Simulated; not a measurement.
# OSH2, PBE: a self-consistent calculation at fixed positions

Program: an electronic-structure code (development build), plane waves with its own PAW datasets. The system is an isolated atom, molecule or cluster in a periodic box.

## Input

Lengths are in Å, energies in eV and positions fractional. Keys for the starting density, mixing and convergence are left out.

```yaml
crystal:
  lattice:
    - [8.105889, 0.0, 0.0]
    - [0.0, 9.68377, 0.0]
    - [0.0, 0.0, 8.234311]
  atoms:
    - { symbol: O, position: [0.564807381, 0.604397195, 0.542663208] }
    - { symbol: S, position: [0.435192619, 0.462546652, 0.571594601] }
    - { symbol: H, position: [0.535065094, 0.635718008, 0.428405399] }
    - { symbol: H, position: [0.542137675, 0.364281992, 0.482486163] }
kpoints:
  mp_grid: { grid: [1, 1, 1], shift: [0.0, 0.0, 0.0] }
magnetization:
  spin_polarized: false
scf:
  occupations: { method: fermi_dirac, width: 0.0119 }
  lower_state_search: "off"
hamiltonian:
  pseudopotentials: { kind: paw }
  xc: pbe
basis:
  ecutwfc: 420
```

## Result

- Free energy: -1499.7964 eV per cell, -374.9491 eV per atom (its zero depends on the PAW datasets)
- Energy extrapolated to zero smearing: -1499.7964 eV per cell
- Valence electrons: 14
- k-points at the start of the run: 1
- Spin: not polarised

Electrons near each atom are the smooth valence density's integral over a sphere (radii in Å: O 0.95, S 1.32, H 0.66). The spheres may overlap, only waves up to 11 Å⁻¹ are summed, and the values aren't ionic charges.

| Atom | Electrons |
|---|---|
| O 1 | 5.76 |
| S 2 | 5.53 |
| H 3 | 0.93 |
| H 4 | 0.65 |

Long-wave Fourier components of the smooth valence density, as its integral over the cell times exp(-iG·r), in electrons:

| h k l | d, Å | Re | Im |
|---|---|---|---|
| 0 1 0 | 9.684 | -11.3 | 2.27 |
| 0 0 1 | 8.234 | -12.1 | 3.53 |
| 1 0 0 | 8.106 | -11.9 | 0.63 |
| 0 1 1 | 6.273 | 9.38 | -5.25 |
| 0 1 -1 | 6.273 | 9.97 | 0.78 |
| 1 1 0 | 6.216 | 7.71 | -2.18 |
| 1 -1 0 | 6.216 | 11.3 | 1.90 |
| 1 0 1 | 5.777 | 10.5 | -3.77 |
| 1 0 -1 | 5.777 | 10.1 | 2.14 |
| 1 1 1 | 4.961 | -6.60 | 4.38 |
| 1 1 -1 | 4.961 | -6.59 | 0.30 |
| 1 -1 1 | 4.961 | -10.3 | 1.36 |
| 1 -1 -1 | 4.961 | -9.24 | -4.66 |
| 0 2 0 | 4.842 | 5.10 | -3.09 |

This state isn't known to be the ground state.
